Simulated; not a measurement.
# Au3In3Nd3, PBE: a self-consistent calculation at fixed positions

Program: an electronic-structure code (development build), plane waves with its own PAW datasets. The cell is strained, with displaced atoms. It was generated, and needn't be a real material.

## Input

Lengths are in Å, energies in eV and positions fractional. Keys for the starting density, mixing and convergence are left out.

```yaml
crystal:
  lattice:
    - [3.974176, 6.865404, 0.078798]
    - [-3.957302, 6.855662, 0.016595]
    - [0.033233, 0.029425, 4.302506]
  atoms:
    - { symbol: Au, position: [0.964, 0.016907, 0.48051] }
    - { symbol: Au, position: [0.342329, 0.363099, 0.015084] }
    - { symbol: Au, position: [0.674728, 0.664147, 0.003649] }
    - { symbol: In, position: [0.259743, 0.74221, 0.996863] }
    - { symbol: In, position: [0.767161, 0.979452, 0.005873] }
    - { symbol: In, position: [0.983015, 0.261085, 0.975346] }
    - { symbol: Nd, position: [0.576454, 0.428356, 0.526821] }
    - { symbol: Nd, position: [0.431084, 0.011996, 0.498114] }
    - { symbol: Nd, position: [0.021318, 0.595005, 0.562845] }
kpoints:
  mp_grid: { grid: [3, 3, 4], shift: [0.0, 0.5, 0.5] }
magnetization:
  spin_polarized: false
scf:
  occupations: { method: fermi_dirac }
  lower_state_search: "off"
hamiltonian:
  pseudopotentials: { kind: paw }
  xc: pbe
basis:
  ecutwfc: 420
```

## Result

- Free energy: -78235.2177 eV per cell, -8692.8020 eV per atom (its zero depends on the PAW datasets)
- Energy extrapolated to zero smearing: -78234.2288 eV per cell
- Valence electrons: 138
- k-points at the start of the run: 18
- Spin: not polarised

Electrons near each atom are the smooth valence density's integral over a sphere (radii in Å: Au 1.40, In 1.40, Nd 1.40). The spheres may overlap, only waves up to 11 Å⁻¹ are summed, and the values aren't ionic charges.

| Atom | Electrons |
|---|---|
| Au 1 | 17.87 |
| Au 2 | 17.90 |
| Au 3 | 17.85 |
| In 4 | 11.49 |
| In 5 | 11.53 |
| In 6 | 11.42 |
| Nd 7 | 11.51 |
| Nd 8 | 11.44 |
| Nd 9 | 11.50 |

Long-wave Fourier components of the smooth valence density, as its integral over the cell times exp(-iG·r), in electrons:

| h k l | d, Å | Re | Im |
|---|---|---|---|
| 1 0 0 | 6.873 | 2.02 | 4.91 |
| 1 1 0 | 6.860 | 6.90 | 7.27 |
| 0 1 0 | 6.859 | -1.52 | 2.01 |
| 0 0 1 | 4.302 | 17.0 | 2.84 |
| 2 1 0 | 3.966 | 25.6 | -1.22 |
| 1 -1 0 | 3.965 | 23.1 | 9.68 |
| 1 2 0 | 3.958 | 16.3 | -1.65 |
| 1 0 1 | 3.680 | -11.1 | 1.88 |
| 1 1 1 | 3.667 | -9.56 | -3.87 |
| 0 1 -1 | 3.655 | -15.4 | 8.99 |
| 0 1 1 | 3.634 | -17.1 | -1.06 |
| 1 1 -1 | 3.622 | -11.1 | -0.30 |
| 1 0 -1 | 3.614 | -10.4 | -3.15 |
| 2 0 0 | 3.437 | 7.11 | 9.23 |

This state isn't known to be the ground state.
